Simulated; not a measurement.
# La2Ga4, PBE: a self-consistent calculation at fixed positions

Program: an electronic-structure code (development build), plane waves with its own PAW datasets. The cell is strained, with displaced atoms. It was generated, and needn't be a real material.

## Input

Lengths are in Å, energies in eV and positions fractional. Keys for the starting density, mixing and convergence are left out.

```yaml
crystal:
  lattice:
    - [6.54468, 3.797902, -0.061617]
    - [-2.189533, 3.811712, 0.013636]
    - [-0.038638, -0.006139, 4.468121]
  atoms:
    - { symbol: La, position: [0.014808, 0.025265, 0.011823] }
    - { symbol: La, position: [0.503461, 0.487952, 0.000679] }
    - { symbol: Ga, position: [0.336883, 0.993244, 0.435962] }
    - { symbol: Ga, position: [0.849219, 0.525107, 0.547924] }
    - { symbol: Ga, position: [0.146087, 0.486747, 0.479491] }
    - { symbol: Ga, position: [0.711326, 0.993808, 0.544705] }
kpoints:
  mp_grid: { grid: [3, 4, 4], shift: [0.0, 0.5, 0.5] }
magnetization:
  spin_polarized: false
scf:
  occupations: { method: fermi_dirac }
  lower_state_search: "off"
hamiltonian:
  pseudopotentials: { kind: paw }
  xc: pbe
basis:
  ecutwfc: 420
```

## Result

- Free energy: -27635.7641 eV per cell, -4605.9607 eV per atom (its zero depends on the PAW datasets)
- Energy extrapolated to zero smearing: -27635.7100 eV per cell
- Valence electrons: 74
- k-points at the start of the run: 24
- Spin: not polarised

Electrons near each atom are the smooth valence density's integral over a sphere (radii in Å: La 1.40, Ga 1.40). The spheres may overlap, only waves up to 11 Å⁻¹ are summed, and the values aren't ionic charges.

| Atom | Electrons |
|---|---|
| La 1 | 8.22 |
| La 2 | 8.11 |
| Ga 3 | 12.04 |
| Ga 4 | 12.32 |
| Ga 5 | 12.20 |
| Ga 6 | 12.12 |

Long-wave Fourier components of the smooth valence density, as its integral over the cell times exp(-iG·r), in electrons:

| h k l | d, Å | Re | Im |
|---|---|---|---|
| 1 0 0 | 7.566 | 5.23 | 0.95 |
| 0 0 1 | 4.468 | -28.1 | 0.04 |
| 0 1 0 | 4.396 | 0.16 | 0.15 |
| 1 0 -1 | 3.875 | 5.15 | -3.77 |
| 1 0 1 | 3.820 | -14.4 | 0.21 |
| 1 1 0 | 3.808 | -10.9 | 0.09 |
| 1 -1 0 | 3.793 | -6.82 | 0.81 |
| 2 0 0 | 3.783 | -8.70 | 2.85 |
| 0 1 1 | 3.143 | -0.04 | -5.24 |
| 0 1 -1 | 3.123 | 1.02 | 0.59 |
| 1 -1 -1 | 2.911 | 24.3 | -2.10 |
| 2 0 -1 | 2.911 | 23.2 | -2.26 |
| 1 1 -1 | 2.902 | 28.4 | -1.91 |
| 1 1 1 | 2.894 | 22.7 | -2.62 |

This state isn't known to be the ground state.
